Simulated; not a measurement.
# Ge2Ba2Y, a composed functional: a self-consistent calculation at fixed positions

Program: an electronic-structure code (development build), plane waves with its own PAW datasets. The cell is a known structure type with other elements put in, at an estimated volume. It was generated, and needn't be a real material.

## Input

Lengths are in Å, energies in eV and positions fractional. Keys for the starting density, mixing and convergence are left out.

```yaml
crystal:
  lattice:
    - [0.0, 4.593358, 0.0]
    - [4.593358, 0.0, 0.0]
    - [2.296679, 2.296679, -5.553928]
  atoms:
    - { symbol: Ge, position: [0.375, 0.375, 0.25] }
    - { symbol: Ge, position: [0.625, 0.625, 0.75] }
    - { symbol: Ba, position: [0.75, 0.25, 0.5] }
    - { symbol: Ba, position: [0.25, 0.75, 0.5] }
    - { symbol: "Y", position: [0.0, 0.0, 0.0] }
kpoints:
  mp_grid: { grid: [4, 4, 3], shift: [0.5, 0.5, 0.0] }
magnetization:
  spin_polarized: false
scf:
  occupations: { method: cold, width: 0.2409 }
  lower_state_search: "off"
hamiltonian:
  pseudopotentials: { kind: paw }
  xc: { exchange: r2scan, correlation: pbe }
basis:
  ecutwfc: 500
```

## Result

- Free energy: -24385.9695 eV per cell, -4877.1939 eV per atom (its zero depends on the PAW datasets)
- Energy extrapolated to zero smearing: -24385.9718 eV per cell
- Valence electrons: 59
- k-points at the start of the run: 16
- Spin: not polarised

Electrons near each atom are the smooth valence density's integral over a sphere (radii in Å: Ge 1.40, Ba 1.40, Y 1.40). The spheres may overlap, only waves up to 11 Å⁻¹ are summed, and the values aren't ionic charges.

| Atom | Electrons |
|---|---|
| Ge 1 | 13.35 |
| Ge 2 | 13.35 |
| Ba 3 | 7.90 |
| Ba 4 | 7.90 |
| Y 5 | 8.72 |

Long-wave Fourier components of the smooth valence density, as its integral over the cell times exp(-iG·r), in electrons:

| h k l | d, Å | Re | Im |
|---|---|---|---|
| 0 0 1 | 5.554 | -5.80 | 0.00 |
| 0 1 0 | 4.245 | -9.13 | 0.00 |
| 0 1 1 | 4.245 | -9.13 | 0.00 |
| 1 0 0 | 4.245 | -9.13 | 0.00 |
| 1 0 1 | 4.245 | -9.13 | 0.00 |
| 1 1 1 | 3.248 | 18.2 | 0.00 |
| 1 -1 0 | 3.248 | 18.1 | 0.00 |
| 0 1 2 | 2.883 | 18.4 | 0.00 |
| 0 1 -1 | 2.883 | 18.4 | 0.00 |
| 1 0 2 | 2.883 | 18.4 | 0.00 |
| 1 0 -1 | 2.883 | 18.4 | 0.00 |
| 1 1 0 | 2.804 | 10.5 | 0.00 |
| 1 1 2 | 2.804 | 10.6 | 0.00 |
| 1 -1 1 | 2.804 | 10.5 | 0.00 |

This state isn't known to be the ground state.
